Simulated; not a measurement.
# Cs4La4Cd4Te12, PBE: a self-consistent calculation at fixed positions

Program: an electronic-structure code (development build), plane waves with its own PAW datasets. The cell is a slab in vacuum. It was generated, and needn't be a real material.

## Input

Lengths are in Å, energies in eV and positions fractional. Keys for the starting density, mixing and convergence are left out.

```yaml
crystal:
  lattice:
    - [14.97013, 0.0, 0.0]
    - [0.722666, -4.648788, 0.0]
    - [0.0, 0.0, 29.69364942]
  atoms:
    - { symbol: Cs, position: [0.642325, 0.670763, 0.35170836] }
    - { symbol: Cs, position: [0.310706, 0.280061, 0.57708579] }
    - { symbol: Cs, position: [0.97616, 0.929834, 0.47232466] }
    - { symbol: Cs, position: [0.655143, 0.60854, 0.70203153] }
    - { symbol: La, position: [0.321315, 0.801151, 0.41185596] }
    - { symbol: La, position: [0.99238, 0.480988, 0.63523586] }
    - { symbol: La, position: [0.977789, 0.018045, 0.2862565] }
    - { symbol: La, position: [0.664013, 0.654148, 0.511806] }
    - { symbol: Cd, position: [0.510018, 0.197935, 0.45046095] }
    - { symbol: Cd, position: [0.204069, 0.856633, 0.67292013] }
    - { symbol: Cd, position: [0.121867, 0.349212, 0.3623382] }
    - { symbol: Cd, position: [0.796329, 0.087588, 0.59371175] }
    - { symbol: Te, position: [0.447214, 0.777898, 0.49266006] }
    - { symbol: Te, position: [0.139367, 0.354474, 0.71374351] }
    - { symbol: Te, position: [0.19336, 0.897151, 0.31509736] }
    - { symbol: Te, position: [0.862647, 0.520348, 0.54690732] }
    - { symbol: Te, position: [0.430487, 0.254205, 0.3631702] }
    - { symbol: Te, position: [0.115888, 0.885853, 0.59300836] }
    - { symbol: Te, position: [0.932201, 0.440401, 0.3592603] }
    - { symbol: Te, position: [0.601776, 0.148734, 0.59848826] }
    - { symbol: Te, position: [0.193637, 0.376589, 0.45142334] }
    - { symbol: Te, position: [0.88322, 0.998158, 0.68515277] }
    - { symbol: Te, position: [0.694527, 0.086401, 0.44867098] }
    - { symbol: Te, position: [0.366013, 0.733016, 0.69107174] }
kpoints:
  mp_grid: { grid: [2, 4, 1], shift: [0.5, 0.5, 0.0] }
magnetization:
  spin_polarized: false
scf:
  occupations: { method: fermi_dirac }
  lower_state_search: "off"
hamiltonian:
  pseudopotentials: { kind: paw }
  xc: pbe
efield:
  axis: 3
  dipole_correction: true
  amplitude: -0.14
basis:
  ecutwfc: 420
```

## Result

- Free energy: -164481.0411 eV per cell, -6853.3767 eV per atom (its zero depends on the PAW datasets)
- Energy extrapolated to zero smearing: -164480.8622 eV per cell
- Valence electrons: 352
- k-points at the start of the run: 4
- Spin: not polarised

Electrons near each atom are the smooth valence density's integral over a sphere (radii in Å: Cs 1.40, La 1.40, Cd 1.40, Te 1.40). The spheres may overlap, only waves up to 11 Å⁻¹ are summed, and the values aren't ionic charges.

| Atom | Electrons |
|---|---|
| Cs 1 | 6.68 |
| Cs 2 | 6.68 |
| Cs 3 | 6.69 |
| Cs 4 | 6.67 |
| La 5 | 8.17 |
| La 6 | 8.17 |
| La 7 | 8.16 |
| La 8 | 8.20 |
| Cd 9 | 18.82 |
| Cd 10 | 18.96 |
| Cd 11 | 18.75 |
| Cd 12 | 18.68 |
| Te 13 | 14.25 |
| Te 14 | 14.12 |
| Te 15 | 14.14 |
| Te 16 | 14.23 |
| Te 17 | 14.18 |
| Te 18 | 14.23 |
| Te 19 | 14.18 |
| Te 20 | 14.07 |
| Te 21 | 14.16 |
| Te 22 | 14.13 |
| Te 23 | 14.28 |
| Te 24 | 14.10 |

Long-wave Fourier components of the smooth valence density, as its integral over the cell times exp(-iG·r), in electrons:

| h k l | d, Å | Re | Im |
|---|---|---|---|
| 0 0 1 | 29.694 | -242 | 22.3 |
| 0 0 2 | 14.847 | 29.5 | -6.97 |
| 1 0 0 | 14.793 | 23.2 | -26.5 |
| 1 0 1 | 13.241 | -7.66 | 10.8 |
| 1 0 -1 | 13.241 | 10.9 | -5.66 |
| 1 0 2 | 10.479 | -18.0 | 18.1 |
| 1 0 -2 | 10.479 | -69.3 | 58.8 |
| 0 0 3 | 9.898 | 81.8 | -26.3 |
| 1 0 3 | 8.226 | 14.5 | -14.8 |
| 1 0 -3 | 8.226 | 89.4 | -75.3 |
| 0 0 4 | 7.423 | -43.8 | 29.8 |
| 2 0 0 | 7.396 | -8.68 | -21.4 |
| 2 0 1 | 7.177 | -2.31 | -18.8 |
| 2 0 -1 | 7.177 | 7.41 | 41.7 |

This state isn't known to be the ground state.
